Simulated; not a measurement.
# N2In2Te4, PBE: a self-consistent calculation at fixed positions

Program: an electronic-structure code (development build), plane waves with its own PAW datasets. The cell is a known structure type with other elements put in, then strained and with its atoms displaced. It was generated, and needn't be a real material.

## Input

Lengths are in Å, energies in eV and positions fractional. Keys for the starting density, mixing and convergence are left out.

```yaml
crystal:
  lattice:
    - [-4.062394, 4.019576, 3.462768]
    - [3.994264, -4.005054, 3.365581]
    - [4.087647, 4.030307, -3.445693]
  atoms:
    - { symbol: "N", position: [0.273127, 0.242507, 0.030336] }
    - { symbol: "N", position: [0.750993, 0.745363, 0.999246] }
    - { symbol: In, position: [0.739077, 0.268247, 0.506103] }
    - { symbol: In, position: [0.225768, 0.729174, 0.483676] }
    - { symbol: Te, position: [0.166212, 0.333507, 0.505106] }
    - { symbol: Te, position: [0.321109, 0.832667, 0.136998] }
    - { symbol: Te, position: [0.844571, 0.6966, 0.498335] }
    - { symbol: Te, position: [0.658598, 0.169762, 0.815325] }
kpoints:
  mp_grid: { grid: [4, 4, 3], shift: [0.5, 0.5, 0.5] }
magnetization:
  spin_polarized: false
scf:
  occupations: { method: fermi_dirac }
  lower_state_search: "off"
hamiltonian:
  pseudopotentials: { kind: paw }
  xc: pbe
basis:
  ecutwfc: 420
```

## Result

- Free energy: -39869.5454 eV per cell, -4983.6932 eV per atom (its zero depends on the PAW datasets)
- Energy extrapolated to zero smearing: -39869.3791 eV per cell
- Valence electrons: 100
- k-points at the start of the run: 24
- Spin: not polarised

Electrons near each atom are the smooth valence density's integral over a sphere (radii in Å: N 1.02, In 1.40, Te 1.40). The spheres may overlap, only waves up to 11 Å⁻¹ are summed, and the values aren't ionic charges.

| Atom | Electrons |
|---|---|
| N 1 | 4.09 |
| N 2 | 4.09 |
| In 3 | 11.85 |
| In 4 | 11.88 |
| Te 5 | 14.14 |
| Te 6 | 14.02 |
| Te 7 | 14.17 |
| Te 8 | 14.18 |

Long-wave Fourier components of the smooth valence density, as its integral over the cell times exp(-iG·r), in electrons:

| h k l | d, Å | Re | Im |
|---|---|---|---|
| 0 0 1 | 5.721 | -25.4 | 0.92 |
| 1 -1 0 | 5.685 | -24.6 | -4.23 |
| 1 0 -1 | 5.267 | -1.03 | -0.65 |
| 1 0 0 | 5.218 | 1.40 | -1.11 |
| 0 1 -1 | 5.196 | 0.04 | 1.17 |
| 0 1 0 | 5.165 | -0.54 | 0.87 |
| 1 -1 -1 | 4.040 | 1.93 | 1.24 |
| 1 -1 1 | 4.025 | 1.10 | -2.46 |
| 1 1 -1 | 3.414 | 17.3 | -6.20 |
| 1 0 -2 | 3.220 | 29.8 | -4.75 |
| 2 -1 -1 | 3.212 | -31.4 | -0.90 |
| 0 1 -2 | 3.199 | -24.6 | 6.81 |
| 2 -1 0 | 3.197 | 28.9 | 2.15 |
| 1 0 1 | 3.186 | -32.2 | -3.77 |

This state isn't known to be the ground state.
